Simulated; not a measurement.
# SrF6Cr, r2SCAN +U: a self-consistent calculation at fixed positions

Program: an electronic-structure code (development build), plane waves with its own PAW datasets. The cell is strained, with displaced atoms. It was generated, and needn't be a real material.

## Input

Lengths are in Å, energies in eV and positions fractional. Keys for the starting density, mixing and convergence are left out.

```yaml
crystal:
  lattice:
    - [3.697193, 2.065063, 2.191342]
    - [-3.828205, 2.117481, 2.34788]
    - [-0.02011, -4.172769, 2.260843]
  atoms:
    - { symbol: Sr, position: [0.508645, 0.523089, 0.522241] }
    - { symbol: F, position: [0.261695, 0.879223, 0.258169] }
    - { symbol: F, position: [0.26145, 0.254009, 0.898232] }
    - { symbol: F, position: [0.878804, 0.264862, 0.27034] }
    - { symbol: F, position: [0.738626, 0.121623, 0.738916] }
    - { symbol: F, position: [0.113528, 0.722898, 0.736474] }
    - { symbol: F, position: [0.762123, 0.760382, 0.115614] }
    - { symbol: Cr, position: [0.014659, 0.998132, 0.976098] }
kpoints:
  mp_grid: { grid: [4, 4, 4], shift: [0.5, 0.0, 0.0] }
magnetization:
  spin_polarized: true
scf:
  occupations: { method: fermi_dirac }
hamiltonian:
  pseudopotentials: { kind: paw }
  xc: r2scan
  hubbard:
    projectors: all-electron-ortho-atomic
    sites: [{ species: Cr, l: d, u_eff: 2.55 }]
basis:
  ecutwfc: 500
```

## Result

- Free energy: -11802.3062 eV per cell, -1475.2883 eV per atom (its zero depends on the PAW datasets)
- Energy extrapolated to zero smearing: -11802.3058 eV per cell
- Valence electrons: 66
- k-points at the start of the run: 32
- Spin: collinear
- Total spin moment of the cell: about 2.0 μB

Electrons near each atom are the smooth valence density's integral over a sphere (radii in Å: Sr 1.40, F 0.96, Cr 1.40). The spheres may overlap, only waves up to 11 Å⁻¹ are summed, and the values aren't ionic charges. The spin moments are the program's own, from other spheres that don't overlap.

| Atom | Electrons | Spin moment, μB |
|---|---|---|
| Sr 1 | 7.88 | 0.00 |
| F 2 | 6.73 | -0.02 |
| F 3 | 6.81 | 0.00 |
| F 4 | 6.70 | -0.01 |
| F 5 | 6.74 | -0.01 |
| F 6 | 6.76 | 0.03 |
| F 7 | 6.76 | -0.01 |
| Cr 8 | 15.25 | 1.55 |

Eigenvalues of the Hubbard occupation matrices (spin up; spin down):

- Cr 8 3d: 0.29 0.31 0.37 0.96 0.97; 0.12 0.14 0.19 0.27 0.30

Long-wave Fourier components of the smooth valence density, as its integral over the cell times exp(-iG·r), in electrons:

| h k l | d, Å | Re | Im |
|---|---|---|---|
| 0 1 0 | 4.785 | 12.4 | 1.02 |
| 0 0 1 | 4.600 | 12.1 | 2.06 |
| 1 0 0 | 4.582 | 13.1 | -0.35 |
| 1 -1 0 | 3.760 | 9.57 | -0.74 |
| 0 1 -1 | 3.673 | 11.5 | -0.55 |
| 1 0 -1 | 3.629 | 10.7 | -2.16 |
| 0 1 1 | 3.047 | 16.9 | -0.59 |
| 1 1 0 | 2.990 | 15.9 | -0.02 |
| 1 0 1 | 2.964 | 15.9 | -1.23 |
| 1 -1 -1 | 2.938 | 14.2 | -3.32 |
| 1 -1 1 | 2.885 | 13.9 | -0.30 |
| 1 1 -1 | 2.847 | 11.7 | -0.54 |
| 0 2 0 | 2.393 | -7.10 | -0.65 |
| 1 -2 0 | 2.349 | -9.66 | -1.41 |

This state isn't known to be the ground state.
